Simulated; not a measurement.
# Rh3CaB2, PBE: a self-consistent calculation at fixed positions

Program: an electronic-structure code (development build), plane waves with its own PAW datasets. The cell is strained, with displaced atoms. It was generated, and needn't be a real material.

## Input

Lengths are in Å, energies in eV and positions fractional. Keys for the starting density, mixing and convergence are left out.

```yaml
crystal:
  lattice:
    - [5.306837, -0.080988, -0.051827]
    - [-2.723557, 4.711638, 0.057055]
    - [-0.027253, 0.018909, 2.88576]
  atoms:
    - { symbol: Rh, position: [0.506823, 0.038389, 0.054741] }
    - { symbol: Rh, position: [0.512673, 0.501871, 0.993566] }
    - { symbol: Rh, position: [0.971893, 0.507953, 0.032631] }
    - { symbol: Ca, position: [0.973289, 0.994, 0.509838] }
    - { symbol: B, position: [0.332873, 0.675981, 0.591082] }
    - { symbol: B, position: [0.656617, 0.301299, 0.460537] }
kpoints:
  mp_grid: { grid: [4, 4, 6], shift: [0.5, 0.5, 0.0] }
magnetization:
  spin_polarized: false
scf:
  occupations: { method: fermi_dirac }
  lower_state_search: "off"
hamiltonian:
  pseudopotentials: { kind: paw }
  xc: pbe
basis:
  ecutwfc: 420
```

## Result

- Free energy: -21337.9034 eV per cell, -3556.3172 eV per atom (its zero depends on the PAW datasets)
- Energy extrapolated to zero smearing: -21337.8744 eV per cell
- Valence electrons: 67
- k-points at the start of the run: 48
- Spin: not polarised

Electrons near each atom are the smooth valence density's integral over a sphere (radii in Å: Rh 1.40, Ca 1.40, B 1.15). The spheres may overlap, only waves up to 11 Å⁻¹ are summed, and the values aren't ionic charges.

| Atom | Electrons |
|---|---|
| Rh 1 | 17.25 |
| Rh 2 | 16.90 |
| Rh 3 | 17.03 |
| Ca 4 | 8.73 |
| B 5 | 3.12 |
| B 6 | 4.26 |

Long-wave Fourier components of the smooth valence density, as its integral over the cell times exp(-iG·r), in electrons:

| h k l | d, Å | Re | Im |
|---|---|---|---|
| 1 -1 0 | 4.673 | -8.31 | -5.74 |
| 0 1 0 | 4.669 | -8.39 | -2.33 |
| 1 0 0 | 4.554 | -8.78 | 5.31 |
| 0 0 1 | 2.885 | 22.4 | -4.51 |
| 1 -2 0 | 2.721 | -2.00 | -0.86 |
| 2 -1 0 | 2.652 | -1.91 | 0.54 |
| 1 1 0 | 2.650 | -2.21 | 1.92 |
| 1 -1 -1 | 2.481 | -9.77 | -10.0 |
| 0 1 1 | 2.469 | -14.8 | -2.78 |
| 1 0 -1 | 2.448 | -13.3 | 0.66 |
| 0 1 -1 | 2.441 | -11.9 | -0.07 |
| 1 -1 1 | 2.430 | -12.8 | 0.55 |
| 1 0 1 | 2.426 | -11.1 | 2.69 |
| 2 -2 0 | 2.337 | 26.9 | 6.93 |

This state isn't known to be the ground state.
